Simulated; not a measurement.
# Sb2Nb2, r2SCAN: a self-consistent calculation at fixed positions

Program: an electronic-structure code (development build), plane waves with its own PAW datasets. The cell is a known structure type with other elements put in, then strained and with its atoms displaced. It was generated, and needn't be a real material.

## Input

Lengths are in Å, energies in eV and positions fractional. Keys for the starting density, mixing and convergence are left out.

```yaml
crystal:
  lattice:
    - [0.003229, 3.563139, -0.012667]
    - [3.584091, 0.003229, -0.048591]
    - [1.875872, 1.804616, -6.136727]
  atoms:
    - { symbol: Sb, position: [0.441036, 0.379286, 0.149587] }
    - { symbol: Sb, position: [0.132361, 0.614891, 0.682335] }
    - { symbol: Nb, position: [0.999542, 0.000993, 0.981649] }
    - { symbol: Nb, position: [0.750569, 0.24113, 0.485713] }
kpoints:
  mp_grid: { grid: [5, 5, 3], shift: [0.0, 0.5, 0.0] }
magnetization:
  spin_polarized: false
scf:
  occupations: { method: cold, width: 0.2888 }
  lower_state_search: "off"
hamiltonian:
  pseudopotentials: { kind: paw }
  xc: r2scan
basis:
  ecutwfc: 500
```

## Result

- Free energy: -22125.3515 eV per cell, -5531.3379 eV per atom (its zero depends on the PAW datasets)
- Energy extrapolated to zero smearing: -22125.3636 eV per cell
- Valence electrons: 56
- k-points at the start of the run: 38
- Spin: not polarised

Electrons near each atom are the smooth valence density's integral over a sphere (radii in Å: Sb 1.40, Nb 1.40). The spheres may overlap, only waves up to 11 Å⁻¹ are summed, and the values aren't ionic charges.

| Atom | Electrons |
|---|---|
| Sb 1 | 13.58 |
| Sb 2 | 13.64 |
| Nb 3 | 11.68 |
| Nb 4 | 11.38 |

Long-wave Fourier components of the smooth valence density, as its integral over the cell times exp(-iG·r), in electrons:

| h k l | d, Å | Re | Im |
|---|---|---|---|
| 0 0 1 | 6.104 | 2.27 | 1.61 |
| 0 1 1 | 3.463 | -5.89 | 0.83 |
| 1 0 1 | 3.427 | 3.98 | 7.54 |
| 1 0 0 | 3.414 | 5.22 | -3.02 |
| 0 1 0 | 3.413 | -6.26 | -8.00 |
| 0 0 2 | 3.052 | 4.76 | -12.5 |
| 0 1 2 | 2.726 | 11.8 | 3.95 |
| 1 0 2 | 2.690 | -3.82 | 15.1 |
| 1 0 -1 | 2.671 | -4.43 | -16.7 |
| 0 1 -1 | 2.654 | 14.2 | 0.40 |
| 1 1 1 | 2.529 | 0.67 | -2.01 |
| 1 -1 0 | 2.524 | -0.47 | -1.62 |
| 1 1 2 | 2.356 | 20.1 | -7.21 |
| 1 -1 -1 | 2.345 | 19.2 | 8.56 |

This state isn't known to be the ground state.
